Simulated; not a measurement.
# AlNdNi5Mn5, PBE: a self-consistent calculation at fixed positions

Program: an electronic-structure code (development build), plane waves with its own PAW datasets. The cell is a stack of two films. It was generated, and needn't be a real material.

## Input

Lengths are in Å, energies in eV and positions fractional. Keys for the starting density, mixing and convergence are left out.

```yaml
crystal:
  lattice:
    - [3.430176, 0.004996, 0.009747]
    - [0.004996, 3.427036, 0.010363]
    - [0.04976, 0.052907, 17.462709]
  atoms:
    - { symbol: Al, position: [0.796669, 0.045338, 0.067045] }
    - { symbol: Nd, position: [0.383701, 0.539334, 0.201685] }
    - { symbol: Ni, position: [0.341555, 0.387822, 0.397047] }
    - { symbol: Ni, position: [0.34674, 0.406687, 0.524766] }
    - { symbol: Ni, position: [0.359481, 0.392822, 0.667415] }
    - { symbol: Ni, position: [0.332255, 0.429631, 0.796151] }
    - { symbol: Ni, position: [0.349582, 0.38801, 0.935038] }
    - { symbol: Mn, position: [0.847479, 0.90392, 0.327632] }
    - { symbol: Mn, position: [0.863554, 0.869036, 0.464141] }
    - { symbol: Mn, position: [0.829324, 0.99109, 0.590752] }
    - { symbol: Mn, position: [0.870091, 0.961388, 0.742272] }
    - { symbol: Mn, position: [0.868359, 0.942702, 0.877106] }
kpoints:
  mp_grid: { grid: [5, 5, 1], shift: [0.0, 0.0, 0.0] }
magnetization:
  spin_polarized: false
scf:
  occupations: { method: fermi_dirac }
  lower_state_search: "off"
hamiltonian:
  pseudopotentials: { kind: paw }
  xc: pbe
basis:
  ecutwfc: 420
```

## Result

- Free energy: -56551.2896 eV per cell, -4712.6075 eV per atom (its zero depends on the PAW datasets)
- Energy extrapolated to zero smearing: -56550.5602 eV per cell
- Valence electrons: 182
- k-points at the start of the run: 13
- Spin: not polarised

Electrons near each atom are the smooth valence density's integral over a sphere (radii in Å: Al 1.40, Nd 1.40, Ni 1.38, Mn 1.40). The spheres may overlap, only waves up to 11 Å⁻¹ are summed, and the values aren't ionic charges.

| Atom | Electrons |
|---|---|
| Al 1 | 1.69 |
| Nd 2 | 11.56 |
| Ni 3 | 17.56 |
| Ni 4 | 17.73 |
| Ni 5 | 17.58 |
| Ni 6 | 17.66 |
| Ni 7 | 17.34 |
| Mn 8 | 14.24 |
| Mn 9 | 14.58 |
| Mn 10 | 14.45 |
| Mn 11 | 14.43 |
| Mn 12 | 14.29 |

Long-wave Fourier components of the smooth valence density, as its integral over the cell times exp(-iG·r), in electrons:

| h k l | d, Å | Re | Im |
|---|---|---|---|
| 0 0 1 | 17.462 | -36.5 | 34.2 |
| 0 0 2 | 8.731 | -1.91 | 27.5 |
| 0 0 3 | 5.821 | -9.85 | 4.54 |
| 0 0 4 | 4.366 | -4.95 | 13.3 |
| 0 0 5 | 3.493 | -0.89 | 17.9 |
| 1 0 0 | 3.430 | -11.9 | -19.8 |
| 0 1 0 | 3.427 | -15.6 | -18.4 |
| 1 0 1 | 3.369 | 5.28 | -4.47 |
| 0 1 1 | 3.367 | 13.1 | 0.12 |
| 1 0 -1 | 3.362 | -9.09 | -2.61 |
| 0 1 -1 | 3.359 | -19.5 | 1.95 |
| 1 0 2 | 3.199 | -0.95 | 2.69 |
| 0 1 2 | 3.197 | -5.17 | -5.40 |
| 1 0 -2 | 3.186 | -4.53 | -9.27 |

This state isn't known to be the ground state.
